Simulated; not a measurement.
# Pr3Ga3Mg3, PBE +U: a self-consistent calculation at fixed positions

Program: an electronic-structure code (development build), plane waves with its own PAW datasets. The cell is disordered. It was generated, and needn't be a real material.

## Input

Lengths are in Å, energies in eV and positions fractional. Keys for the starting density, mixing and convergence are left out.

```yaml
crystal:
  lattice:
    - [6.065171, -0.023156, 0.501151]
    - [-0.464401, 6.810829, -0.670224]
    - [0.424314, 0.767109, 5.329451]
  atoms:
    - { symbol: Pr, position: [0.533883, 0.166802, 0.95858] }
    - { symbol: Pr, position: [0.02782, 0.365246, 0.125424] }
    - { symbol: Pr, position: [0.921784, 0.839974, 0.270534] }
    - { symbol: Ga, position: [0.131021, 0.136022, 0.567053] }
    - { symbol: Ga, position: [0.482263, 0.971932, 0.468245] }
    - { symbol: Ga, position: [0.7912, 0.485859, 0.615032] }
    - { symbol: Mg, position: [0.36446, 0.463097, 0.603994] }
    - { symbol: Mg, position: [0.140659, 0.776028, 0.737182] }
    - { symbol: Mg, position: [0.421175, 0.673936, 0.157886] }
kpoints:
  mp_grid: { grid: [3, 3, 4], shift: [0.5, 0.5, 0.5] }
magnetization:
  spin_polarized: false
scf:
  occupations: { method: fermi_dirac, width: 0.0293 }
hamiltonian:
  pseudopotentials: { kind: paw }
  xc: pbe
  hubbard:
    projectors: all-electron-ortho-atomic
    sites: [{ species: Pr, l: f, u_eff: 3.74 }]
basis:
  ecutwfc: 420
```

## Result

- Free energy: -37917.4169 eV per cell, -4213.0463 eV per atom (its zero depends on the PAW datasets)
- Energy extrapolated to zero smearing: -37917.4047 eV per cell
- Valence electrons: 108
- k-points at the start of the run: 18
- Spin: not polarised

Electrons near each atom are the smooth valence density's integral over a sphere (radii in Å: Pr 1.40, Ga 1.40, Mg 1.40). The spheres may overlap, only waves up to 11 Å⁻¹ are summed, and the values aren't ionic charges.

| Atom | Electrons |
|---|---|
| Pr 1 | 10.42 |
| Pr 2 | 10.46 |
| Pr 3 | 10.48 |
| Ga 4 | 12.14 |
| Ga 5 | 12.13 |
| Ga 6 | 11.98 |
| Mg 7 | 9.13 |
| Mg 8 | 9.16 |
| Mg 9 | 9.00 |

Eigenvalues of the Hubbard occupation matrices (for one spin):

- Pr 1 4f: 0.01 0.01 0.01 0.01 0.01 0.01 0.99
- Pr 2 4f: 0.01 0.01 0.01 0.01 0.02 0.02 0.99
- Pr 3 4f: 0.01 0.01 0.01 0.01 0.01 0.02 0.99

Long-wave Fourier components of the smooth valence density, as its integral over the cell times exp(-iG·r), in electrons:

| h k l | d, Å | Re | Im |
|---|---|---|---|
| 0 1 0 | 6.828 | 0.11 | -1.23 |
| 1 0 0 | 5.986 | 0.32 | -11.3 |
| 0 0 1 | 5.325 | -18.2 | 2.80 |
| 1 -1 0 | 4.708 | -5.41 | -5.66 |
| 1 0 1 | 4.345 | 3.91 | 3.58 |
| 1 1 0 | 4.319 | -3.98 | -6.48 |
| 0 1 1 | 4.311 | 2.77 | -7.19 |
| 0 1 -1 | 4.096 | -12.7 | 5.18 |
| 1 -1 1 | 3.699 | 8.56 | 4.96 |
| 1 0 -1 | 3.691 | -5.93 | 2.80 |
| 1 1 1 | 3.633 | 6.33 | 20.4 |
| 0 2 0 | 3.414 | 5.86 | 1.87 |
| 1 -1 -1 | 3.377 | -26.0 | 8.28 |
| 1 1 -1 | 3.131 | 5.67 | 6.38 |

This state isn't known to be the ground state.
